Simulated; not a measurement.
# Ag5Ba2LaS6, r2SCAN: a self-consistent calculation at fixed positions

Program: an electronic-structure code (development build), plane waves with its own PAW datasets. The cell is a slab in vacuum. It was generated, and needn't be a real material.

## Input

Lengths are in Å, energies in eV and positions fractional. Keys for the starting density, mixing and convergence are left out.

```yaml
crystal:
  lattice:
    - [11.237221, 0.0, 0.0]
    - [0.557007, -7.230427, 0.0]
    - [0.0, 0.0, 20.71147086]
  atoms:
    - { symbol: Ag, position: [0.774058, 0.947198, 0.51522501] }
    - { symbol: Ag, position: [0.262644, 0.875057, 0.50217564] }
    - { symbol: Ag, position: [0.005191, 0.893862, 0.5057592] }
    - { symbol: Ba, position: [0.289299, 0.360554, 0.54267531] }
    - { symbol: Ba, position: [0.70106, 0.467182, 0.45520488] }
    - { symbol: La, position: [0.498662, 0.990176, 0.4162634] }
    - { symbol: S, position: [0.877527, 0.185228, 0.52796942] }
    - { symbol: S, position: [0.102396, 0.615733, 0.4819058] }
    - { symbol: S, position: [0.549234, 0.164508, 0.52387145] }
    - { symbol: S, position: [0.457008, 0.635452, 0.48242964] }
    - { symbol: Ag, position: [0.980127, 0.572241, 0.57141271] }
    - { symbol: Ag, position: [0.039267, 0.288586, 0.45591482] }
    - { symbol: S, position: [0.737124, 0.678891, 0.5895994] }
    - { symbol: S, position: [0.274825, 0.158155, 0.4104006] }
kpoints:
  mp_grid: { grid: [2, 3, 1], shift: [0.0, 0.0, 0.0] }
magnetization:
  spin_polarized: false
scf:
  occupations: { method: fermi_dirac }
  lower_state_search: "off"
hamiltonian:
  pseudopotentials: { kind: paw }
  xc: r2scan
efield:
  axis: 3
  dipole_correction: true
basis:
  ecutwfc: 500
```

## Result

- Free energy: -61655.3057 eV per cell, -4403.9504 eV per atom (its zero depends on the PAW datasets)
- Energy extrapolated to zero smearing: -61655.2961 eV per cell
- Valence electrons: 162
- k-points at the start of the run: 4
- Spin: not polarised

Electrons near each atom are the smooth valence density's integral over a sphere (radii in Å: Ag 1.40, Ba 1.40, La 1.40, S 1.32). The spheres may overlap, only waves up to 11 Å⁻¹ are summed, and the values aren't ionic charges.

| Atom | Electrons |
|---|---|
| Ag 1 | 18.26 |
| Ag 2 | 17.91 |
| Ag 3 | 18.22 |
| Ba 4 | 7.34 |
| Ba 5 | 7.34 |
| La 6 | 8.22 |
| S 7 | 5.47 |
| S 8 | 5.50 |
| S 9 | 5.29 |
| S 10 | 5.25 |
| Ag 11 | 18.02 |
| Ag 12 | 17.97 |
| S 13 | 5.11 |
| S 14 | 5.25 |

Long-wave Fourier components of the smooth valence density, as its integral over the cell times exp(-iG·r), in electrons:

| h k l | d, Å | Re | Im |
|---|---|---|---|
| 0 0 1 | 20.712 | -153 | 1.04 |
| 1 0 0 | 11.204 | 37.2 | -2.33 |
| 0 0 2 | 10.356 | 128 | -2.42 |
| 1 0 1 | 9.854 | -43.5 | 11.4 |
| 1 0 -1 | 9.854 | -28.9 | -6.43 |
| 1 0 2 | 7.605 | 45.2 | -17.6 |
| 1 0 -2 | 7.605 | 21.0 | 11.7 |
| 0 1 0 | 7.230 | 16.8 | 11.1 |
| 0 0 3 | 6.904 | -96.0 | 4.05 |
| 0 1 1 | 6.826 | -27.8 | -19.1 |
| 0 1 -1 | 6.826 | -7.20 | -3.17 |
| 1 1 0 | 6.300 | -13.5 | 3.85 |
| 1 1 1 | 6.027 | -2.56 | -6.74 |
| 1 1 -1 | 6.027 | 20.6 | -2.42 |

This state isn't known to be the ground state.
